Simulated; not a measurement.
# Cd3Nb, a composed functional: a self-consistent calculation at fixed positions

Program: an electronic-structure code (development build), plane waves with its own PAW datasets. The cell is strained, with displaced atoms. It was generated, and needn't be a real material.

## Input

Lengths are in Å, energies in eV and positions fractional. Keys for the starting density, mixing and convergence are left out.

```yaml
crystal:
  lattice:
    - [4.284429, -0.009515, 0.053593]
    - [-0.009515, 4.250418, 0.001231]
    - [0.053593, 0.001231, 4.313325]
  atoms:
    - { symbol: Cd, position: [0.006365, 0.55056, 0.476452] }
    - { symbol: Cd, position: [0.477507, 0.017449, 0.47514] }
    - { symbol: Cd, position: [0.482714, 0.532442, 0.980677] }
    - { symbol: Nb, position: [0.987274, 0.000255, 0.948228], spin: 1.0 }
kpoints:
  mp_grid: { grid: [3, 3, 3], shift: [0, 0, 0] }
magnetization:
  spin_polarized: true
scf:
  occupations: { method: fermi_dirac }
hamiltonian:
  pseudopotentials: { kind: paw }
  xc:
    exchange: pbe
    correlation: pbe
    exx: [{ coeff: 0.197, omega: 0.715 }, { coeff: 0.104 }]
basis:
  ecutwfc: 420
```

## Result

The hybrid ran on the mesh above. Its free energy and density were then corrected to a 4×4×4 mesh, by adding the change that a PBE run showed between the two meshes.

- Free energy: -29323.9381 eV per cell, -7330.9845 eV per atom (its zero depends on the PAW datasets)
- Valence electrons: 73
- k-points at the start of the run: 14
- Spin: collinear
- Total spin moment of the cell: about 0.4 μB

Electrons near each atom are the smooth valence density's integral over a sphere (radii in Å: Cd 1.40, Nb 1.40). The spheres may overlap, only waves up to 11 Å⁻¹ are summed, and the values aren't ionic charges. The spin moments are the program's own, from other spheres that don't overlap.

| Atom | Electrons | Spin moment, μB |
|---|---|---|
| Cd 1 | 18.92 | 0.00 |
| Cd 2 | 18.90 | 0.00 |
| Cd 3 | 18.90 | 0.00 |
| Nb 4 | 11.12 | 0.31 |

Long-wave Fourier components of the smooth valence density, as its integral over the cell times exp(-iG·r), in electrons:

| h k l | d, Å | Re | Im |
|---|---|---|---|
| 0 0 1 | 4.312 | -7.21 | 0.02 |
| 1 0 0 | 4.283 | -6.78 | -3.95 |
| 0 1 0 | 4.250 | -5.94 | 6.55 |
| 1 0 1 | 3.078 | -7.57 | 2.13 |
| 0 1 1 | 3.028 | -7.34 | 0.37 |
| 0 1 -1 | 3.026 | -7.45 | -0.35 |
| 1 -1 0 | 3.024 | -6.57 | -2.40 |
| 1 1 0 | 3.010 | -6.06 | 3.56 |
| 1 0 -1 | 3.002 | -6.80 | 0.86 |
| 1 -1 1 | 2.496 | 36.7 | 16.4 |
| 1 1 1 | 2.490 | 39.2 | 2.12 |
| 1 -1 -1 | 2.456 | 39.0 | 3.51 |
| 1 1 -1 | 2.448 | 37.5 | -10.7 |
| 0 0 2 | 2.156 | 32.3 | 11.0 |

This state isn't known to be the ground state.
